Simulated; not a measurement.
# Li2Zn2P2, r2SCAN: a self-consistent calculation at fixed positions

Program: an electronic-structure code (development build), plane waves with its own PAW datasets. The cell is strained, with displaced atoms. It was generated, and needn't be a real material.

## Input

Lengths are in Å, energies in eV and positions fractional. Keys for the starting density, mixing and convergence are left out.

```yaml
crystal:
  lattice:
    - [-2.813667, 5.765351, 2.951024]
    - [2.939891, 0.05229, 2.972669]
    - [2.893286, 2.873038, 0.098894]
  atoms:
    - { symbol: Li, position: [0.378664, 0.101626, 0.767279] }
    - { symbol: Li, position: [0.869526, 0.614818, 0.766317] }
    - { symbol: Zn, position: [0.120193, 0.346031, 0.266784] }
    - { symbol: Zn, position: [0.618091, 0.859001, 0.276923] }
    - { symbol: P, position: [0.004321, 0.995001, 0.990788] }
    - { symbol: P, position: [0.512216, 0.521654, 0.99503] }
kpoints:
  mp_grid: { grid: [3, 5, 6], shift: [0.0, 0.5, 0.0] }
magnetization:
  spin_polarized: false
scf:
  occupations: { method: fermi_dirac }
  lower_state_search: "off"
hamiltonian:
  pseudopotentials: { kind: paw }
  xc: r2scan
basis:
  ecutwfc: 500
```

## Result

- Free energy: -8583.6757 eV per cell, -1430.6126 eV per atom (its zero depends on the PAW datasets)
- Energy extrapolated to zero smearing: -8583.6757 eV per cell
- Valence electrons: 40
- k-points at the start of the run: 46
- Spin: not polarised

Electrons near each atom are the smooth valence density's integral over a sphere (radii in Å: Li 1.40, Zn 1.40, P 1.39). The spheres may overlap, only waves up to 11 Å⁻¹ are summed, and the values aren't ionic charges.

| Atom | Electrons |
|---|---|
| Li 1 | 2.91 |
| Li 2 | 2.94 |
| Zn 3 | 11.26 |
| Zn 4 | 11.32 |
| P 5 | 4.66 |
| P 6 | 4.67 |

Long-wave Fourier components of the smooth valence density, as the integral over the cell of the density times exp(-iG·r), in electrons:

| h k l | d, Å | Re | Im |
|---|---|---|---|
| 1 0 0 | 6.641 | -0.18 | 0.21 |
| 0 1 1 | 3.530 | -1.05 | -0.34 |
| 0 1 0 | 3.512 | 0.71 | 0.11 |
| 1 0 1 | 3.427 | 0.18 | -0.25 |
| 1 1 1 | 3.418 | 4.02 | 13.7 |
| 1 -1 0 | 3.336 | 5.97 | 13.8 |
| 2 0 0 | 3.321 | 5.69 | -14.3 |
| 0 0 1 | 3.266 | 2.35 | -13.4 |
| 1 1 0 | 2.915 | -16.5 | -3.74 |
| 1 -1 -1 | 2.884 | -16.7 | -0.72 |
| 2 0 1 | 2.864 | -16.7 | 1.19 |
| 2 1 1 | 2.709 | -0.65 | 1.08 |
| 2 -1 0 | 2.636 | 0.83 | -0.51 |
| 1 0 -1 | 2.603 | 0.54 | -0.24 |

This state isn't known to be the ground state.
